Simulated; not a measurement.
# CNBH4, a composed functional: a self-consistent calculation at fixed positions

Program: an electronic-structure code (development build), plane waves with its own PAW datasets. The system is an isolated atom, molecule or cluster in a periodic box.

## Input

Lengths are in Å, energies in eV and positions fractional. Keys for the starting density, mixing and convergence are left out.

```yaml
crystal:
  lattice:
    - [12.450901, 0.0, 0.0]
    - [0.0, 11.679933, 0.0]
    - [0.0, 0.0, 12.906899]
  atoms:
    - { symbol: C, position: [0.5409424, 0.559704658, 0.579856304] }
    - { symbol: "N", position: [0.533444266, 0.530628255, 0.484186481] }
    - { symbol: B, position: [0.425422805, 0.492393074, 0.439874441] }
    - { symbol: H, position: [0.614930506, 0.589512851, 0.612550105] }
    - { symbol: H, position: [0.47055278, 0.557901256, 0.628534916] }
    - { symbol: H, position: [0.385069494, 0.410487149, 0.470487972] }
    - { symbol: H, position: [0.388286444, 0.54293198, 0.371465084] }
kpoints:
  mp_grid: { grid: [1, 1, 1], shift: [0, 0, 0] }
magnetization:
  spin_polarized: false
scf:
  occupations: { method: fermi_dirac }
hamiltonian:
  pseudopotentials: { kind: paw }
  xc: { exchange: pbe, correlation: pbe, exx: { coeff: 0.074 } }
basis:
  ecutwfc: 420
```

## Result

- Free energy: -853.5186 eV per cell, -121.9312 eV per atom (its zero depends on the PAW datasets)
- Valence electrons: 16
- k-points at the start of the run: 1
- Spin: not polarised

Electrons near each atom are the smooth valence density's integral over a sphere (radii in Å: C 1.06, N 1.02, B 1.15, H 0.66). The spheres may overlap, only waves up to 11 Å⁻¹ are summed, and the values aren't ionic charges.

| Atom | Electrons |
|---|---|
| C 1 | 4.76 |
| N 2 | 5.28 |
| B 3 | 3.46 |
| H 4 | 0.90 |
| H 5 | 0.90 |
| H 6 | 0.83 |
| H 7 | 0.82 |

Long-wave Fourier components of the smooth valence density, as its integral over the cell times exp(-iG·r), in electrons:

| h k l | d, Å | Re | Im |
|---|---|---|---|
| 0 0 1 | 12.907 | -14.0 | 0.64 |
| 1 0 0 | 12.451 | -14.2 | -0.04 |
| 0 1 0 | 11.680 | -14.7 | 2.78 |
| 1 0 1 | 8.961 | 10.9 | -0.82 |
| 1 0 -1 | 8.961 | 14.1 | 0.72 |
| 0 1 1 | 8.660 | 11.9 | -2.69 |
| 0 1 -1 | 8.660 | 13.9 | -1.81 |
| 1 1 0 | 8.518 | 12.0 | -2.55 |
| 1 -1 0 | 8.518 | 14.1 | 2.67 |
| 1 1 1 | 7.110 | -8.18 | 2.45 |
| 1 1 -1 | 7.110 | -12.9 | 1.93 |
| 1 -1 1 | 7.110 | -11.9 | -1.19 |
| 1 -1 -1 | 7.110 | -13.0 | -3.01 |
| 0 0 2 | 6.453 | 9.19 | -0.73 |

This state isn't known to be the ground state.
